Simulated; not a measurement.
# W2C2, PBE: a self-consistent calculation at fixed positions

Program: an electronic-structure code (development build), plane waves with its own PAW datasets. The cell matches entry 2102256 of the Crystallography Open Database, at 0.982 times its volume per atom.

## Input

Lengths are in Å, energies in eV and positions fractional. Keys for the starting density, mixing and convergence are left out.

```yaml
crystal:
  lattice:
    - [5.76277795, 0.0, 0.0]
    - [-1.44069449, 2.49535202, 0.0]
    - [0.0, 0.0, 2.80973686]
  atoms:
    - { symbol: W, position: [0.0, 0.0, 0.0], spin: 1, spin_axis: [0.0, 0.0, 1.0] }
    - { symbol: W, position: [0.5, 0.0, 0.0], spin: 1, spin_axis: [0.0, 0.0, 1.0] }
    - { symbol: C, position: [0.333335, 0.33333, 0.5] }
    - { symbol: C, position: [0.833335, 0.33333, 0.5] }
kpoints:
  mp_grid: { grid: [4, 7, 6], shift: [0.5, 0.0, 0.5] }
magnetization:
  noncollinear: true
  spin_orbit: false
scf:
  occupations: { method: gaussian, width: 0.0851 }
hamiltonian:
  pseudopotentials: { kind: paw }
  xc: pbe
basis:
  ecutwfc: 420
```

## Result

- Free energy: -21272.0306 eV per cell, -5318.0076 eV per atom (its zero depends on the PAW datasets)
- Energy extrapolated to zero smearing: -21272.0282 eV per cell
- Valence electrons: 36
- k-points at the start of the run: 42
- Spin: spinor wavefunctions, with every site's spin moment under 0.01 μB

Electrons near each atom are the smooth valence density's integral over a sphere (radii in Å: W 1.40, C 1.06). The spheres may overlap, only waves up to 11 Å⁻¹ are summed, and the values aren't ionic charges.

| Atom | Electrons |
|---|---|
| W 1 | 13.11 |
| W 2 | 13.11 |
| C 3 | 4.16 |
| C 4 | 4.16 |

Long-wave Fourier components of the smooth valence density, as its integral over the cell times exp(-iG·r), in electrons:

| h k l | d, Å | Re | Im |
|---|---|---|---|
| 0 0 1 | 2.810 | 9.11 | 0.00 |
| 2 0 0 | 2.495 | 9.59 | 3.22 |
| 0 1 0 | 2.495 | 9.59 | -3.22 |
| 2 -1 0 | 2.495 | 9.59 | -3.22 |
| 2 0 1 | 1.866 | 7.68 | -1.81 |
| 2 0 -1 | 1.866 | 7.68 | -1.81 |
| 2 -1 1 | 1.866 | 7.68 | 1.81 |
| 2 -1 -1 | 1.866 | 7.68 | 1.81 |
| 0 1 1 | 1.866 | 7.68 | 1.81 |
| 0 1 -1 | 1.866 | 7.68 | 1.81 |
| 4 -1 0 | 1.441 | 3.98 | 0.00 |
| 2 1 0 | 1.441 | 3.98 | 0.00 |
| 2 -2 0 | 1.441 | 3.98 | 0.00 |
| 0 0 2 | 1.405 | 3.56 | 0.00 |

This state isn't known to be the ground state.
